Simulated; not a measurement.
# Be17O18, PBE +U: a self-consistent calculation at fixed positions

Program: an electronic-structure code (development build), plane waves with its own PAW datasets. The cell is a crystal's, with a point defect. It was generated, and needn't be a real material.

## Input

Lengths are in Å, energies in eV and positions fractional. Keys for the starting density, mixing and convergence are left out.

```yaml
crystal:
  lattice:
    - [8.08292769, 0.0, 0.0]
    - [-4.04146385, 7.00002072, 0.0]
    - [0.0, 0.0, 4.35130941]
  atoms:
    - { symbol: Be, position: [0.111111111, 0.222222222, 0.0] }
    - { symbol: Be, position: [0.111111111, 0.555555556, 0.0] }
    - { symbol: Be, position: [0.444444444, 0.888888889, 0.0] }
    - { symbol: Be, position: [0.444444444, 0.222222222, 0.0] }
    - { symbol: Be, position: [0.444444444, 0.555555556, 0.0] }
    - { symbol: Be, position: [0.777777778, 0.888888889, 0.0] }
    - { symbol: Be, position: [0.777777778, 0.222222222, 0.0] }
    - { symbol: Be, position: [0.777777778, 0.555555556, 0.0] }
    - { symbol: Be, position: [0.222222222, 0.777777778, 0.5] }
    - { symbol: Be, position: [0.222222222, 0.111111111, 0.5] }
    - { symbol: Be, position: [0.222222222, 0.444444444, 0.5] }
    - { symbol: Be, position: [0.555555556, 0.777777778, 0.5] }
    - { symbol: Be, position: [0.555555556, 0.111111111, 0.5] }
    - { symbol: Be, position: [0.555555556, 0.444444444, 0.5] }
    - { symbol: Be, position: [0.888888889, 0.777777778, 0.5] }
    - { symbol: Be, position: [0.888888889, 0.111111111, 0.5] }
    - { symbol: Be, position: [0.888888889, 0.444444444, 0.5] }
    - { symbol: O, position: [0.111111111, 0.888888889, 0.379] }
    - { symbol: O, position: [0.111111111, 0.222222222, 0.379] }
    - { symbol: O, position: [0.111111111, 0.555555556, 0.379] }
    - { symbol: O, position: [0.444444444, 0.888888889, 0.379] }
    - { symbol: O, position: [0.444444444, 0.222222222, 0.379] }
    - { symbol: O, position: [0.444444444, 0.555555556, 0.379] }
    - { symbol: O, position: [0.777777778, 0.888888889, 0.379] }
    - { symbol: O, position: [0.777777778, 0.222222222, 0.379] }
    - { symbol: O, position: [0.777777778, 0.555555556, 0.379] }
    - { symbol: O, position: [0.222222222, 0.777777778, 0.879], spin: 1.0 }
    - { symbol: O, position: [0.222222222, 0.111111111, 0.879] }
    - { symbol: O, position: [0.222222222, 0.444444444, 0.879] }
    - { symbol: O, position: [0.555555556, 0.777777778, 0.879] }
    - { symbol: O, position: [0.555555556, 0.111111111, 0.879] }
    - { symbol: O, position: [0.555555556, 0.444444444, 0.879] }
    - { symbol: O, position: [0.888888889, 0.777777778, 0.879], spin: 1.0 }
    - { symbol: O, position: [0.888888889, 0.111111111, 0.879] }
    - { symbol: O, position: [0.888888889, 0.444444444, 0.879] }
kpoints:
  mp_grid: { grid: [3, 3, 4], shift: [0.0, 0.0, 0.0] }
magnetization:
  spin_polarized: true
scf:
  occupations: { method: fermi_dirac }
hamiltonian:
  pseudopotentials: { kind: paw }
  xc: pbe
  hubbard:
    projectors: all-electron-ortho-atomic
    sites: [{ species: O, l: p, u_eff: 7.3 }]
basis:
  ecutwfc: 420
```

## Result

- Free energy: -11808.0219 eV per cell, -337.3721 eV per atom (its zero depends on the PAW datasets)
- Energy extrapolated to zero smearing: -11808.0218 eV per cell
- Valence electrons: 142
- k-points at the start of the run: 14
- Spin: collinear
- Total spin moment of the cell: about 2.0 μB

Electrons near each atom are the smooth valence density's integral over a sphere (radii in Å: Be 1.31, O 0.95). The spheres may overlap, only waves up to 11 Å⁻¹ are summed, and the values aren't ionic charges. The spin moments are the program's own, from other spheres that don't overlap.

| Atom | Electrons | Spin moment, μB |
|---|---|---|
| Be 1 | 4.42 | 0.00 |
| Be 2 | 4.44 | 0.00 |
| Be 3 | 4.47 | 0.00 |
| Be 4 | 4.42 | 0.00 |
| Be 5 | 4.46 | 0.00 |
| Be 6 | 4.47 | 0.00 |
| Be 7 | 4.46 | 0.00 |
| Be 8 | 4.44 | 0.00 |
| Be 9 | 4.41 | 0.00 |
| Be 10 | 4.39 | 0.00 |
| Be 11 | 4.46 | 0.00 |
| Be 12 | 4.45 | 0.00 |
| Be 13 | 4.45 | 0.00 |
| Be 14 | 4.46 | 0.00 |
| Be 15 | 4.41 | 0.00 |
| Be 16 | 4.45 | 0.00 |
| Be 17 | 4.46 | 0.00 |
| O 18 | 5.62 | 0.68 |
| O 19 | 6.02 | 0.00 |
| O 20 | 6.02 | 0.00 |
| O 21 | 6.02 | 0.00 |
| O 22 | 6.02 | 0.00 |
| O 23 | 6.02 | 0.00 |
| O 24 | 6.02 | 0.00 |
| O 25 | 6.02 | 0.00 |
| O 26 | 6.02 | 0.00 |
| O 27 | 5.92 | 0.06 |
| O 28 | 5.62 | 0.67 |
| O 29 | 6.01 | 0.01 |
| O 30 | 6.02 | 0.00 |
| O 31 | 6.02 | 0.00 |
| O 32 | 6.01 | 0.01 |
| O 33 | 5.92 | 0.06 |
| O 34 | 6.02 | 0.00 |
| O 35 | 6.02 | 0.00 |

Long-wave Fourier components of the smooth valence density, as its integral over the cell times exp(-iG·r), in electrons:

| h k l | d, Å | Re | Im |
|---|---|---|---|
| 0 1 0 | 7.000 | -1.37 | -0.67 |
| 1 -1 0 | 7.000 | -0.52 | 1.67 |
| 1 0 0 | 7.000 | -1.19 | 1.28 |
| 0 0 1 | 4.351 | -0.84 | 0.09 |
| 1 1 0 | 4.042 | -0.96 | 0.28 |
| 1 -2 0 | 4.042 | 0.24 | 0.97 |
| 2 -1 0 | 4.042 | 0.75 | 1.30 |
| 0 1 1 | 3.696 | -0.90 | -0.13 |
| 0 1 -1 | 3.696 | -0.22 | -0.16 |
| 1 0 1 | 3.696 | -0.49 | 0.70 |
| 1 0 -1 | 3.696 | -0.32 | 0.41 |
| 1 -1 1 | 3.696 | -0.19 | 0.48 |
| 1 -1 -1 | 3.696 | -0.36 | 0.78 |
| 0 2 0 | 3.500 | -0.32 | -0.63 |

This state isn't known to be the ground state.
